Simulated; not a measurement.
# BrKS2, a composed functional: a self-consistent calculation at fixed positions

Program: an electronic-structure code (development build), plane waves with its own PAW datasets. The cell is a known structure type with other elements put in, then strained and with its atoms displaced. It was generated, and needn't be a real material.

## Input

Lengths are in Å, energies in eV and positions fractional. Keys for the starting density, mixing and convergence are left out.

```yaml
crystal:
  lattice:
    - [2.129803, 3.68848, 6.4e-05]
    - [-2.129187, 3.688124, -9.3e-05]
    - [7.6e-05, -2.458898, 7.595437]
  atoms:
    - { symbol: Br, position: [0.032878, 0.932727, 0.999689] }
    - { symbol: K, position: [0.492595, 0.538494, 0.496913] }
    - { symbol: S, position: [0.793646, 0.605959, 0.207639] }
    - { symbol: S, position: [0.160228, 0.243366, 0.828931] }
kpoints:
  mp_grid: { grid: [5, 5, 3], shift: [0.5, 0.5, 0.0] }
magnetization:
  spin_polarized: false
scf:
  occupations: { method: fermi_dirac }
  lower_state_search: "off"
hamiltonian:
  pseudopotentials: { kind: paw }
  xc:
    exchange: { pbe: { weight: 1.0, kappa: 0.878, mu: 0.2479 } }
    correlation: pbe
basis:
  ecutwfc: 420
```

## Result

- Free energy: -6160.4676 eV per cell, -1540.1169 eV per atom (its zero depends on the PAW datasets)
- Energy extrapolated to zero smearing: -6160.4104 eV per cell
- Valence electrons: 28
- k-points at the start of the run: 38
- Spin: not polarised

Electrons near each atom are the smooth valence density's integral over a sphere (radii in Å: Br 1.40, K 1.40, S 1.32). The spheres may overlap, only waves up to 11 Å⁻¹ are summed, and the values aren't ionic charges.

| Atom | Electrons |
|---|---|
| Br 1 | 5.82 |
| K 2 | 7.83 |
| S 3 | 5.05 |
| S 4 | 5.08 |

Long-wave Fourier components of the smooth valence density, as its integral over the cell times exp(-iG·r), in electrons:

| h k l | d, Å | Re | Im |
|---|---|---|---|
| 0 0 1 | 7.595 | 2.08 | -0.66 |
| 0 0 2 | 3.798 | 4.64 | 1.47 |
| 1 0 0 | 3.641 | 0.41 | -0.49 |
| 1 1 -1 | 3.641 | -4.05 | 0.41 |
| 0 1 0 | 3.641 | -4.98 | 1.67 |
| 1 0 -1 | 3.509 | 4.70 | -1.67 |
| 1 1 0 | 3.509 | 3.67 | -4.21 |
| 0 1 -1 | 3.509 | 3.26 | -3.77 |
| 1 0 1 | 3.096 | 13.2 | -0.08 |
| 1 1 -2 | 3.096 | 10.6 | 2.59 |
| 0 1 1 | 3.096 | 11.4 | 1.49 |
| 1 0 -2 | 2.867 | -6.48 | -2.19 |
| 0 1 -2 | 2.867 | -3.52 | 1.45 |
| 1 1 1 | 2.867 | -3.88 | 0.63 |

This state isn't known to be the ground state.
